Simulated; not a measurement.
# Sn2Ba2Zn2, PBE with spin-orbit coupling: a self-consistent calculation at fixed positions

Program: an electronic-structure code (development build), plane waves with its own PAW datasets. The cell matches entry 1527804 of the Crystallography Open Database, at 1.003 times its volume per atom.

## Input

Lengths are in Å, energies in eV and positions fractional. Keys for the starting density, mixing and convergence are left out.

```yaml
crystal:
  lattice:
    - [2.352064, 4.073891, 0.0]
    - [-2.352064, 4.073891, 0.0]
    - [0.0, 0.0, 9.853742]
  atoms:
    - { symbol: Sn, position: [0.3333, 0.3334, 0.25] }
    - { symbol: Sn, position: [0.6666, 0.6667, 0.75] }
    - { symbol: Ba, position: [0.0, 0.0, 0.0] }
    - { symbol: Ba, position: [0.0, 0.0, 0.5] }
    - { symbol: Zn, position: [0.3333, 0.3334, 0.75] }
    - { symbol: Zn, position: [0.6666, 0.6667, 0.25] }
kpoints:
  mp_grid: { grid: [5, 5, 2], shift: [0.0, 0.0, 0.0] }
magnetization:
  noncollinear: true
  spin_orbit: true
scf:
  occupations: { method: fermi_dirac }
hamiltonian:
  pseudopotentials: { kind: paw_fr }
  xc: pbe
basis:
  ecutwfc: 420
```

## Result

- Free energy: -30602.7094 eV per cell, -5100.4516 eV per atom (its zero depends on the PAW datasets)
- Energy extrapolated to zero smearing: -30602.6731 eV per cell
- Valence electrons: 72
- k-points at the start of the run: 18
- Spin: spinor wavefunctions, with every site's spin moment under 0.01 μB

Electrons near each atom are the smooth valence density's integral over a sphere (radii in Å: Sn 1.40, Ba 1.40, Zn 1.40). The spheres may overlap, only waves up to 11 Å⁻¹ are summed, and the values aren't ionic charges.

| Atom | Electrons |
|---|---|
| Sn 1 | 12.35 |
| Sn 2 | 12.35 |
| Ba 3 | 7.38 |
| Ba 4 | 7.38 |
| Zn 5 | 11.19 |
| Zn 6 | 11.19 |

Long-wave Fourier components of the smooth valence density, as the integral over the cell of the density times exp(-iG·r), in electrons:

| h k l | d, Å | Re | Im |
|---|---|---|---|
| 0 0 2 | 4.927 | -30.5 | 0.00 |
| 0 1 0 | 4.074 | -9.40 | 0.01 |
| 1 0 0 | 4.074 | -9.40 | -0.01 |
| 1 1 0 | 4.074 | -9.38 | 0.00 |
| 0 1 1 | 3.765 | -0.62 | 0.00 |
| 0 1 -1 | 3.765 | 0.62 | 0.00 |
| 1 0 1 | 3.765 | -0.62 | 0.00 |
| 1 0 -1 | 3.765 | 0.62 | 0.00 |
| 1 1 1 | 3.765 | 0.62 | 0.00 |
| 1 1 -1 | 3.765 | -0.62 | 0.00 |
| 0 1 2 | 3.140 | 24.5 | -0.01 |
| 0 1 -2 | 3.140 | 24.5 | -0.01 |
| 1 0 2 | 3.140 | 24.5 | 0.01 |
| 1 0 -2 | 3.140 | 24.5 | 0.01 |

This state isn't known to be the ground state.
